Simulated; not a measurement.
# Pt8Eu2B2, a composed functional: a self-consistent calculation at fixed positions

Program: an electronic-structure code (development build), plane waves with its own PAW datasets. The cell is disordered. It was generated, and needn't be a real material.

## Input

Lengths are in Å, energies in eV and positions fractional. Keys for the starting density, mixing and convergence are left out.

```yaml
crystal:
  lattice:
    - [5.245233, -0.81384, 0.36779]
    - [0.017014, 6.685933, -1.271096]
    - [-0.096004, -0.789437, 6.147574]
  atoms:
    - { symbol: Pt, position: [0.234746, 0.853426, 0.652611] }
    - { symbol: Pt, position: [0.971981, 0.5824, 0.354255] }
    - { symbol: Pt, position: [0.663222, 0.971551, 0.479285] }
    - { symbol: Pt, position: [0.801988, 0.792588, 0.076973] }
    - { symbol: Pt, position: [0.249938, 0.935024, 0.238298] }
    - { symbol: Pt, position: [0.013484, 0.156823, 0.081329] }
    - { symbol: Eu, position: [0.461271, 0.459591, 0.224318] }
    - { symbol: Pt, position: [0.584082, 0.074344, 0.905892] }
    - { symbol: Pt, position: [0.652606, 0.579903, 0.681956] }
    - { symbol: Eu, position: [0.121275, 0.48598, 0.817681] }
    - { symbol: B, position: [0.457381, 0.248639, 0.60658] }
    - { symbol: B, position: [0.827794, 0.295248, 0.472851] }
kpoints:
  mp_grid: { grid: [4, 3, 3], shift: [0.5, 0.0, 0.5] }
magnetization:
  spin_polarized: false
scf:
  occupations: { method: fermi_dirac, width: 0.0412 }
  lower_state_search: "off"
hamiltonian:
  pseudopotentials: { kind: paw }
  xc: { exchange: { slater: 0.74, b88: 0.26 }, correlation: pbe }
basis:
  ecutwfc: 420
```

## Result

- Free energy: -115508.7507 eV per cell, -9625.7292 eV per atom (its zero depends on the PAW datasets)
- Energy extrapolated to zero smearing: -115508.5023 eV per cell
- Valence electrons: 184
- k-points at the start of the run: 18
- Spin: not polarised

Electrons near each atom are the smooth valence density's integral over a sphere (radii in Å: Pt 1.40, Eu 1.40, B 1.15). The spheres may overlap, only waves up to 11 Å⁻¹ are summed, and the values aren't ionic charges.

| Atom | Electrons |
|---|---|
| Pt 1 | 17.03 |
| Pt 2 | 17.17 |
| Pt 3 | 17.15 |
| Pt 4 | 17.18 |
| Pt 5 | 16.92 |
| Pt 6 | 17.07 |
| Eu 7 | 14.86 |
| Pt 8 | 17.05 |
| Pt 9 | 17.16 |
| Eu 10 | 14.85 |
| B 11 | 2.50 |
| B 12 | 2.60 |

Long-wave Fourier components of the smooth valence density, as its integral over the cell times exp(-iG·r), in electrons:

| h k l | d, Å | Re | Im |
|---|---|---|---|
| 0 1 0 | 6.401 | 10.1 | 22.5 |
| 0 0 1 | 5.891 | 5.07 | -9.17 |
| 1 0 0 | 5.250 | 2.23 | 7.00 |
| 0 1 -1 | 5.189 | 10.4 | -9.96 |
| 1 -1 0 | 4.385 | -7.56 | -5.65 |
| 1 -1 1 | 3.979 | 11.8 | -5.69 |
| 1 0 1 | 3.968 | 7.05 | -12.2 |
| 1 0 -1 | 3.873 | 11.3 | 12.4 |
| 0 1 1 | 3.798 | 7.20 | -21.9 |
| 1 1 0 | 3.797 | -12.8 | 2.26 |
| 1 1 -1 | 3.457 | -2.84 | 9.27 |
| 0 2 -1 | 3.257 | -20.8 | -10.1 |
| 0 2 0 | 3.200 | 36.2 | -2.68 |
| 1 -1 -1 | 3.186 | 22.6 | 27.4 |

This state isn't known to be the ground state.
